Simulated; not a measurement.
# Ta6Au2, r2SCAN +U: a self-consistent calculation at fixed positions

Program: an electronic-structure code (development build), plane waves with its own PAW datasets. The cell matches entry 1510309 of the Crystallography Open Database, at 1.024 times its volume per atom.

## Input

Lengths are in Å, energies in eV and positions fractional. Keys for the starting density, mixing and convergence are left out.

```yaml
crystal:
  lattice:
    - [5.262043, 0.0, 0.0]
    - [0.0, 5.262043, 0.0]
    - [0.0, 0.0, 5.262043]
  atoms:
    - { symbol: Ta, position: [0.25, 0.0, 0.5] }
    - { symbol: Ta, position: [0.5, 0.75, 0.0] }
    - { symbol: Ta, position: [0.75, 0.0, 0.5] }
    - { symbol: Ta, position: [0.5, 0.25, 0.0] }
    - { symbol: Ta, position: [0.0, 0.5, 0.75] }
    - { symbol: Ta, position: [0.0, 0.5, 0.25] }
    - { symbol: Au, position: [0.0, 0.0, 0.0] }
    - { symbol: Au, position: [0.5, 0.5, 0.5] }
kpoints:
  mp_grid: { grid: [4, 4, 4], shift: [0.0, 0.0, 0.0] }
magnetization:
  spin_polarized: false
scf:
  occupations: { method: fermi_dirac, width: 0.1194 }
  lower_state_search: "off"
hamiltonian:
  pseudopotentials: { kind: paw }
  xc: r2scan
  hubbard:
    projectors: all-electron-ortho-atomic
    sites: [{ species: Ta, l: d, u_eff: 4.97 }]
basis:
  ecutwfc: 500
```

## Result

- Free energy: -85958.1944 eV per cell, -10744.7743 eV per atom (its zero depends on the PAW datasets)
- Energy extrapolated to zero smearing: -85958.0745 eV per cell
- Valence electrons: 116
- k-points at the start of the run: 10
- Spin: not polarised

Electrons near each atom are the smooth valence density's integral over a sphere (radii in Å: Ta 1.40, Au 1.40). The spheres may overlap, only waves up to 11 Å⁻¹ are summed, and the values aren't ionic charges.

| Atom | Electrons |
|---|---|
| Ta 1 | 11.22 |
| Ta 2 | 11.22 |
| Ta 3 | 11.22 |
| Ta 4 | 11.22 |
| Ta 5 | 11.22 |
| Ta 6 | 11.22 |
| Au 7 | 18.15 |
| Au 8 | 18.15 |

Eigenvalues of the Hubbard occupation matrices (for one spin):

- Ta 1 5d: 0.19 0.40 0.40 0.48 0.56
- Ta 2 5d: 0.19 0.40 0.40 0.48 0.56
- Ta 3 5d: 0.19 0.40 0.40 0.48 0.56
- Ta 4 5d: 0.19 0.40 0.40 0.48 0.56
- Ta 5 5d: 0.19 0.40 0.40 0.48 0.56
- Ta 6 5d: 0.19 0.40 0.40 0.48 0.56

Long-wave Fourier components of the smooth valence density, as its integral over the cell times exp(-iG·r), in electrons:

| h k l | d, Å | Re | Im |
|---|---|---|---|
| 0 1 1 | 3.721 | 11.1 | 0.00 |
| 0 1 -1 | 3.721 | 11.1 | 0.00 |
| 1 0 1 | 3.721 | 11.1 | 0.00 |
| 1 0 -1 | 3.721 | 11.1 | 0.00 |
| 1 1 0 | 3.721 | 11.1 | 0.00 |
| 1 -1 0 | 3.721 | 11.1 | 0.00 |
| 0 0 2 | 2.631 | 32.3 | 0.00 |
| 0 2 0 | 2.631 | 32.3 | 0.00 |
| 2 0 0 | 2.631 | 32.3 | 0.00 |
| 0 1 2 | 2.353 | 18.3 | 0.00 |
| 0 1 -2 | 2.353 | 18.3 | 0.00 |
| 0 2 1 | 2.353 | -18.3 | 0.00 |
| 0 2 -1 | 2.353 | -18.3 | 0.00 |
| 1 0 2 | 2.353 | -18.3 | 0.00 |

This state isn't known to be the ground state.
